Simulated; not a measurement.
# NbO3Ba, r2SCAN +U with spin-orbit coupling: a self-consistent calculation at fixed positions

Program: an electronic-structure code (development build), plane waves with its own PAW datasets. The cell is a known structure type with other elements put in, at an estimated volume, with no exact symmetry. It was generated, and needn't be a real material.

## Input

Lengths are in Å, energies in eV and positions fractional. Keys for the starting density, mixing and convergence are left out.

```yaml
crystal:
  lattice:
    - [4.17662529, 0.0, 0.0]
    - [0.0, 4.17662529, 0.0]
    - [0.0, 0.0, 4.17662529]
  atoms:
    - { symbol: Nb, position: [0.01598953, 0.02430528, 0.983914731] }
    - { symbol: O, position: [0.510583368, 0.990388781, 0.984381071] }
    - { symbol: O, position: [0.030157169, 0.499834523, 0.991690016] }
    - { symbol: O, position: [0.99021897, 0.00133354, 0.52117626] }
    - { symbol: Ba, position: [0.479224054, 0.50039737, 0.523160778] }
kpoints:
  mp_grid: { grid: [4, 4, 4], shift: [0.5, 0.5, 0.5] }
magnetization:
  noncollinear: true
  spin_orbit: true
scf:
  occupations: { method: fermi_dirac }
hamiltonian:
  pseudopotentials: { kind: paw_fr }
  xc: r2scan
  hubbard:
    projectors: all-electron-ortho-atomic
    sites: [{ species: Nb, l: d, u: 3.23, j: 0.52 }]
basis:
  ecutwfc: 500
```

## Result

- Free energy: -12219.3050 eV per cell, -2443.8610 eV per atom (its zero depends on the PAW datasets)
- Energy extrapolated to zero smearing: -12219.2692 eV per cell
- Valence electrons: 41
- k-points at the start of the run: 32
- Spin: spinor wavefunctions, with every site's spin moment under 0.01 μB

Electrons near each atom are the smooth valence density's integral over a sphere (radii in Å: Nb 1.40, O 0.95, Ba 1.40). The spheres may overlap, only waves up to 11 Å⁻¹ are summed, and the values aren't ionic charges.

| Atom | Electrons |
|---|---|
| Nb 1 | 11.65 |
| O 2 | 5.74 |
| O 3 | 5.75 |
| O 4 | 5.76 |
| Ba 5 | 7.38 |

Eigenvalues of the Hubbard occupation matrices (spin and orbital together):

- Nb 1 4d: 0.29 0.29 0.30 0.30 0.30 0.30 0.40 0.40 0.42 0.42

Long-wave Fourier components of the smooth valence density, as the integral over the cell of the density times exp(-iG·r), in electrons:

| h k l | d, Å | Re | Im |
|---|---|---|---|
| 0 0 1 | 4.177 | 8.66 | 3.20 |
| 0 1 0 | 4.177 | 8.52 | -1.07 |
| 1 0 0 | 4.177 | 8.50 | -1.92 |
| 0 1 1 | 2.953 | 5.32 | 0.29 |
| 0 1 -1 | 2.953 | 5.13 | -1.70 |
| 1 0 1 | 2.953 | 5.34 | -0.47 |
| 1 0 -1 | 2.953 | 5.08 | -1.64 |
| 1 1 0 | 2.953 | 5.19 | -0.12 |
| 1 -1 0 | 2.953 | 5.41 | 2.54 |
| 1 1 1 | 2.411 | -8.38 | -0.27 |
| 1 1 -1 | 2.411 | -8.46 | -1.75 |
| 1 -1 1 | 2.411 | -8.41 | 1.71 |
| 1 -1 -1 | 2.411 | -8.05 | 0.18 |
| 0 0 2 | 2.088 | 14.6 | 0.58 |

A later search on this cell and these settings reached a lower state, so the state above isn't the ground state.
